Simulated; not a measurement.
# Mg2Ca2Sr, PBE: a self-consistent calculation at fixed positions

Program: an electronic-structure code (development build), plane waves with its own PAW datasets. The cell is a known structure type with other elements put in, then strained and with its atoms displaced. It was generated, and needn't be a real material.

## Input

Lengths are in Å, energies in eV and positions fractional. Keys for the starting density, mixing and convergence are left out.

```yaml
crystal:
  lattice:
    - [4.464783, 0.180763, -0.068071]
    - [-2.075846, 3.991869, 0.069164]
    - [-0.113404, 0.067575, 7.915063]
  atoms:
    - { symbol: Mg, position: [0.347556, 0.680738, 0.61175] }
    - { symbol: Mg, position: [0.636353, 0.310637, 0.367509] }
    - { symbol: Ca, position: [0.337839, 0.696874, 0.286654] }
    - { symbol: Ca, position: [0.65665, 0.33761, 0.756338] }
    - { symbol: Sr, position: [0.069507, 0.024669, 0.016944] }
kpoints:
  mp_grid: { grid: [5, 5, 3], shift: [0.5, 0.5, 0.0] }
magnetization:
  spin_polarized: false
scf:
  occupations: { method: fermi_dirac }
  lower_state_search: "off"
hamiltonian:
  pseudopotentials: { kind: paw }
  xc: pbe
basis:
  ecutwfc: 420
```

## Result

- Free energy: -11021.0289 eV per cell, -2204.2058 eV per atom (its zero depends on the PAW datasets)
- Energy extrapolated to zero smearing: -11020.9411 eV per cell
- Valence electrons: 50
- k-points at the start of the run: 38
- Spin: not polarised

Electrons near each atom are the smooth valence density's integral over a sphere (radii in Å: Mg 1.40, Ca 1.40, Sr 1.40). The spheres may overlap, only waves up to 11 Å⁻¹ are summed, and the values aren't ionic charges.

| Atom | Electrons |
|---|---|
| Mg 1 | 9.07 |
| Mg 2 | 9.09 |
| Ca 3 | 8.72 |
| Ca 4 | 8.57 |
| Sr 5 | 8.10 |

Long-wave Fourier components of the smooth valence density, as its integral over the cell times exp(-iG·r), in electrons:

| h k l | d, Å | Re | Im |
|---|---|---|---|
| 0 0 1 | 7.911 | -6.56 | -1.59 |
| 0 1 0 | 4.072 | -6.13 | -0.48 |
| 1 0 0 | 4.044 | -11.7 | -3.25 |
| 0 0 2 | 3.956 | -6.33 | 2.34 |
| 1 -1 0 | 3.783 | -8.77 | -2.62 |
| 0 1 1 | 3.649 | 11.6 | -4.85 |
| 1 0 -1 | 3.628 | 14.9 | -0.06 |
| 0 1 -1 | 3.593 | 8.66 | -1.06 |
| 1 0 1 | 3.574 | 9.75 | 0.11 |
| 1 -1 -1 | 3.460 | 10.1 | -4.02 |
| 1 -1 1 | 3.368 | 11.5 | -2.39 |
| 0 1 2 | 2.865 | 18.7 | -0.53 |
| 1 0 -2 | 2.854 | 18.3 | -0.62 |
| 0 1 -2 | 2.811 | -2.18 | 2.60 |

This state isn't known to be the ground state.
